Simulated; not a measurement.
# Ti2Si4Os2P4, PBE: a self-consistent calculation at fixed positions

Program: an electronic-structure code (development build), plane waves with its own PAW datasets. The cell is a stack of two films. It was generated, and needn't be a real material.

## Input

Lengths are in Å, energies in eV and positions fractional. Keys for the starting density, mixing and convergence are left out.

```yaml
crystal:
  lattice:
    - [6.759439, 0.123365, -0.001567]
    - [-0.532961, -4.926132, -0.008125]
    - [-0.001342, 0.009615, 6.033991]
  atoms:
    - { symbol: Ti, position: [0.180515, 0.515381, 0.160735] }
    - { symbol: Ti, position: [0.808064, 0.593846, 0.260632] }
    - { symbol: Si, position: [0.888702, 0.168342, 0.189258] }
    - { symbol: Si, position: [0.525174, 0.715646, 0.203245] }
    - { symbol: Si, position: [0.158957, 0.910082, 0.258598] }
    - { symbol: Si, position: [0.477567, 0.290522, 0.258974] }
    - { symbol: Os, position: [0.478898, 0.779377, 0.621695] }
    - { symbol: Os, position: [0.981539, 0.314385, 0.825224] }
    - { symbol: P, position: [0.822616, 0.970195, 0.630179] }
    - { symbol: P, position: [0.12033, 0.667309, 0.634353] }
    - { symbol: P, position: [0.589987, 0.493822, 0.855788] }
    - { symbol: P, position: [0.302931, 0.131474, 0.883337] }
kpoints:
  mp_grid: { grid: [3, 4, 3], shift: [0.0, 0.0, 0.0] }
magnetization:
  spin_polarized: false
scf:
  occupations: { method: fermi_dirac }
  lower_state_search: "off"
hamiltonian:
  pseudopotentials: { kind: paw }
  xc: pbe
basis:
  ecutwfc: 420
```

## Result

- Free energy: -33328.7135 eV per cell, -2777.3928 eV per atom (its zero depends on the PAW datasets)
- Energy extrapolated to zero smearing: -33328.5991 eV per cell
- Valence electrons: 92
- k-points at the start of the run: 19
- Spin: not polarised

Electrons near each atom are the smooth valence density's integral over a sphere (radii in Å: Ti 1.40, Si 1.40, Os 1.40, P 1.39). The spheres may overlap, only waves up to 11 Å⁻¹ are summed, and the values aren't ionic charges.

| Atom | Electrons |
|---|---|
| Ti 1 | 11.62 |
| Ti 2 | 11.40 |
| Si 3 | 3.75 |
| Si 4 | 4.15 |
| Si 5 | 3.79 |
| Si 6 | 3.59 |
| Os 7 | 14.97 |
| Os 8 | 15.22 |
| P 9 | 4.71 |
| P 10 | 4.84 |
| P 11 | 4.77 |
| P 12 | 4.50 |

Long-wave Fourier components of the smooth valence density, as its integral over the cell times exp(-iG·r), in electrons:

| h k l | d, Å | Re | Im |
|---|---|---|---|
| 1 0 0 | 6.707 | 6.30 | -1.27 |
| 0 0 1 | 6.034 | 2.88 | 2.49 |
| 0 1 0 | 4.916 | -17.8 | 7.27 |
| 1 0 -1 | 4.488 | 10.4 | -1.38 |
| 1 0 1 | 4.484 | 12.6 | -6.95 |
| 1 -1 0 | 4.226 | -8.19 | 18.0 |
| 0 1 -1 | 3.817 | -14.5 | -26.3 |
| 0 1 1 | 3.805 | -2.66 | -5.10 |
| 1 1 0 | 3.747 | -8.74 | -17.2 |
| 1 -1 1 | 3.465 | -15.3 | -5.20 |
| 1 -1 -1 | 3.458 | 15.5 | 3.66 |
| 2 0 0 | 3.353 | 9.05 | 2.99 |
| 1 1 -1 | 3.187 | -16.5 | -1.38 |
| 1 1 1 | 3.179 | 11.7 | 6.40 |

This state isn't known to be the ground state.
